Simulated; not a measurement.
# Er3In3Rh3, a composed functional: a self-consistent calculation at fixed positions

Program: an electronic-structure code (development build), plane waves with its own PAW datasets. The cell is strained, with displaced atoms. It was generated, and needn't be a real material.

## Input

Lengths are in Å, energies in eV and positions fractional. Keys for the starting density, mixing and convergence are left out.

```yaml
crystal:
  lattice:
    - [7.375624, -0.103837, -0.072286]
    - [-3.777737, 6.527622, -0.000512]
    - [-0.037185, -0.021773, 3.831771]
  atoms:
    - { symbol: Er, position: [0.591652, 0.99681, 0.484541] }
    - { symbol: Er, position: [0.409288, 0.403723, 0.496043] }
    - { symbol: Er, position: [0.991406, 0.586451, 0.510693] }
    - { symbol: In, position: [0.257741, 0.001194, 0.008276] }
    - { symbol: In, position: [0.731374, 0.739018, 0.994209] }
    - { symbol: In, position: [0.992321, 0.252267, 0.99607] }
    - { symbol: Rh, position: [0.324257, 0.670775, 0.997186] }
    - { symbol: Rh, position: [0.662243, 0.325878, 0.000838] }
    - { symbol: Rh, position: [0.001353, 0.995766, 0.493892] }
kpoints:
  mp_grid: { grid: [3, 3, 5], shift: [0.5, 0.0, 0.0] }
magnetization:
  spin_polarized: false
scf:
  occupations: { method: gaussian, width: 0.0342 }
  lower_state_search: "off"
hamiltonian:
  pseudopotentials: { kind: paw }
  xc: { exchange: { rpw86: 0.37, pbe: 0.63 }, correlation: pbe }
basis:
  ecutwfc: 420
```

## Result

- Free energy: -72441.7030 eV per cell, -8049.0781 eV per atom (its zero depends on the PAW datasets)
- Energy extrapolated to zero smearing: -72441.6640 eV per cell
- Valence electrons: 156
- k-points at the start of the run: 23
- Spin: not polarised

Electrons near each atom are the smooth valence density's integral over a sphere (radii in Å: Er 1.40, In 1.40, Rh 1.40). The spheres may overlap, only waves up to 11 Å⁻¹ are summed, and the values aren't ionic charges.

| Atom | Electrons |
|---|---|
| Er 1 | 20.10 |
| Er 2 | 20.08 |
| Er 3 | 20.09 |
| In 4 | 11.70 |
| In 5 | 11.66 |
| In 6 | 11.65 |
| Rh 7 | 16.30 |
| Rh 8 | 16.33 |
| Rh 9 | 16.41 |

Long-wave Fourier components of the smooth valence density, as its integral over the cell times exp(-iG·r), in electrons:

| h k l | d, Å | Re | Im |
|---|---|---|---|
| 1 -1 0 | 6.486 | -4.13 | -1.25 |
| 0 1 0 | 6.473 | -2.04 | -0.48 |
| 1 0 0 | 6.330 | -3.62 | 0.88 |
| 0 0 1 | 3.831 | -9.87 | -1.17 |
| 1 -2 0 | 3.771 | 8.45 | 15.5 |
| 2 -1 0 | 3.686 | 5.28 | -13.7 |
| 1 1 0 | 3.680 | 6.43 | 13.6 |
| 1 -1 -1 | 3.315 | -7.44 | 1.20 |
| 0 1 -1 | 3.314 | -3.45 | 3.05 |
| 1 0 -1 | 3.311 | -5.69 | -3.19 |
| 1 -1 1 | 3.282 | -6.32 | 0.74 |
| 0 1 1 | 3.280 | -5.50 | -3.03 |
| 1 0 1 | 3.245 | -5.48 | 1.38 |
| 2 -2 0 | 3.243 | 20.5 | -2.03 |

This state isn't known to be the ground state.
